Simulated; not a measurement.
# Te2Tm2, PBE: a self-consistent calculation at fixed positions

Program: an electronic-structure code (development build), plane waves with its own PAW datasets. The cell is strained, with displaced atoms. It was generated, and needn't be a real material.

## Input

Lengths are in Å, energies in eV and positions fractional. Keys for the starting density, mixing and convergence are left out.

```yaml
crystal:
  lattice:
    - [-3.044438, -0.036378, 2.985543]
    - [2.872499, -0.033742, 2.813604]
    - [0.002636, 6.406294, -0.07012]
  atoms:
    - { symbol: Te, position: [0.990892, 0.971985, 0.003854] }
    - { symbol: Te, position: [0.498591, 0.491833, 0.506099] }
    - { symbol: Tm, position: [0.004663, 0.984147, 0.508905] }
    - { symbol: Tm, position: [0.488689, 0.516969, 0.99466] }
kpoints:
  mp_grid: { grid: [4, 5, 3], shift: [0.0, 0.5, 0.0] }
magnetization:
  spin_polarized: false
scf:
  occupations: { method: fermi_dirac }
  lower_state_search: "off"
hamiltonian:
  pseudopotentials: { kind: paw }
  xc: pbe
basis:
  ecutwfc: 420
```

## Result

- Free energy: -39788.2940 eV per cell, -9947.0735 eV per atom (its zero depends on the PAW datasets)
- Energy extrapolated to zero smearing: -39787.9438 eV per cell
- Valence electrons: 78
- k-points at the start of the run: 31
- Spin: not polarised

Electrons near each atom are the smooth valence density's integral over a sphere (radii in Å: Te 1.40, Tm 1.40). The spheres may overlap, only waves up to 11 Å⁻¹ are summed, and the values aren't ionic charges.

| Atom | Electrons |
|---|---|
| Te 1 | 14.37 |
| Te 2 | 14.35 |
| Tm 3 | 20.99 |
| Tm 4 | 21.00 |

Long-wave Fourier components of the smooth valence density, as the integral over the cell of the density times exp(-iG·r), in electrons:

| h k l | d, Å | Re | Im |
|---|---|---|---|
| 0 0 1 | 6.405 | 0.03 | 2.06 |
| 1 0 0 | 4.263 | 0.02 | -1.28 |
| 0 1 0 | 4.020 | -0.15 | 5.21 |
| 1 0 -1 | 3.576 | -12.9 | 0.29 |
| 1 0 1 | 3.522 | -12.7 | -0.29 |
| 0 1 -1 | 3.430 | -12.7 | 2.80 |
| 0 1 1 | 3.380 | -12.9 | 2.22 |
| 0 0 2 | 3.203 | 52.7 | -1.98 |
| 1 -1 0 | 2.955 | 49.4 | -0.74 |
| 1 1 0 | 2.895 | 48.8 | 3.19 |
| 1 -1 1 | 2.683 | -0.14 | 5.30 |
| 1 -1 -1 | 2.683 | -0.15 | 2.41 |
| 1 1 -1 | 2.661 | -0.15 | -1.56 |
| 1 1 1 | 2.616 | -0.18 | 1.31 |

This state isn't known to be the ground state. Spin polarisation was switched off, and a magnetic state may lie much lower.
